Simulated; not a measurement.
# Ge2Te2Zr2, PBE: a self-consistent calculation at fixed positions

Program: an electronic-structure code (development build), plane waves with its own PAW datasets. The cell matches entry 1527645 of the Crystallography Open Database, at 1.032 times its volume per atom.

## Input

Lengths are in Å, energies in eV and positions fractional. Keys for the starting density, mixing and convergence are left out.

```yaml
crystal:
  lattice:
    - [3.906123, 0.0, 0.0]
    - [0.0, 3.906123, 0.0]
    - [0.0, 0.0, 8.688244]
  atoms:
    - { symbol: Ge, position: [0.0, 0.0, 0.0] }
    - { symbol: Ge, position: [0.5, 0.5, 0.0] }
    - { symbol: Te, position: [0.0, 0.5, 0.628] }
    - { symbol: Te, position: [0.5, 0.0, 0.372] }
    - { symbol: Zr, position: [0.0, 0.5, 0.249] }
    - { symbol: Zr, position: [0.5, 0.0, 0.751] }
kpoints:
  mp_grid: { grid: [5, 5, 2], shift: [0.5, 0.5, 0.0] }
magnetization:
  spin_polarized: false
scf:
  occupations: { method: fermi_dirac }
  lower_state_search: "off"
hamiltonian:
  pseudopotentials: { kind: paw }
  xc: pbe
basis:
  ecutwfc: 420
```

## Result

- Free energy: -30922.2592 eV per cell, -5153.7099 eV per atom (its zero depends on the PAW datasets)
- Energy extrapolated to zero smearing: -30922.2168 eV per cell
- Valence electrons: 84
- k-points at the start of the run: 12
- Spin: not polarised

Electrons near each atom are the smooth valence density's integral over a sphere (radii in Å: Ge 1.40, Te 1.40, Zr 1.40). The spheres may overlap, only waves up to 11 Å⁻¹ are summed, and the values aren't ionic charges.

| Atom | Electrons |
|---|---|
| Ge 1 | 12.95 |
| Ge 2 | 12.95 |
| Te 3 | 14.26 |
| Te 4 | 14.26 |
| Zr 5 | 10.02 |
| Zr 6 | 10.02 |

Long-wave Fourier components of the smooth valence density, as its integral over the cell times exp(-iG·r), in electrons:

| h k l | d, Å | Re | Im |
|---|---|---|---|
| 0 0 1 | 8.688 | 6.10 | 0.00 |
| 0 0 2 | 4.344 | 5.55 | 0.00 |
| 0 1 1 | 3.563 | 0.00 | -1.41 |
| 0 1 -1 | 3.563 | 0.00 | 1.41 |
| 1 0 1 | 3.563 | 0.00 | 1.41 |
| 1 0 -1 | 3.563 | 0.00 | -1.41 |
| 0 1 2 | 2.905 | 0.00 | 18.5 |
| 0 1 -2 | 2.905 | 0.00 | -18.5 |
| 1 0 2 | 2.905 | 0.00 | -18.5 |
| 1 0 -2 | 2.905 | 0.00 | 18.5 |
| 0 0 3 | 2.896 | 32.1 | 0.00 |
| 1 1 0 | 2.762 | -9.59 | 0.00 |
| 1 -1 0 | 2.762 | -9.59 | 0.00 |
| 1 1 1 | 2.632 | 29.3 | 0.00 |

This state isn't known to be the ground state.
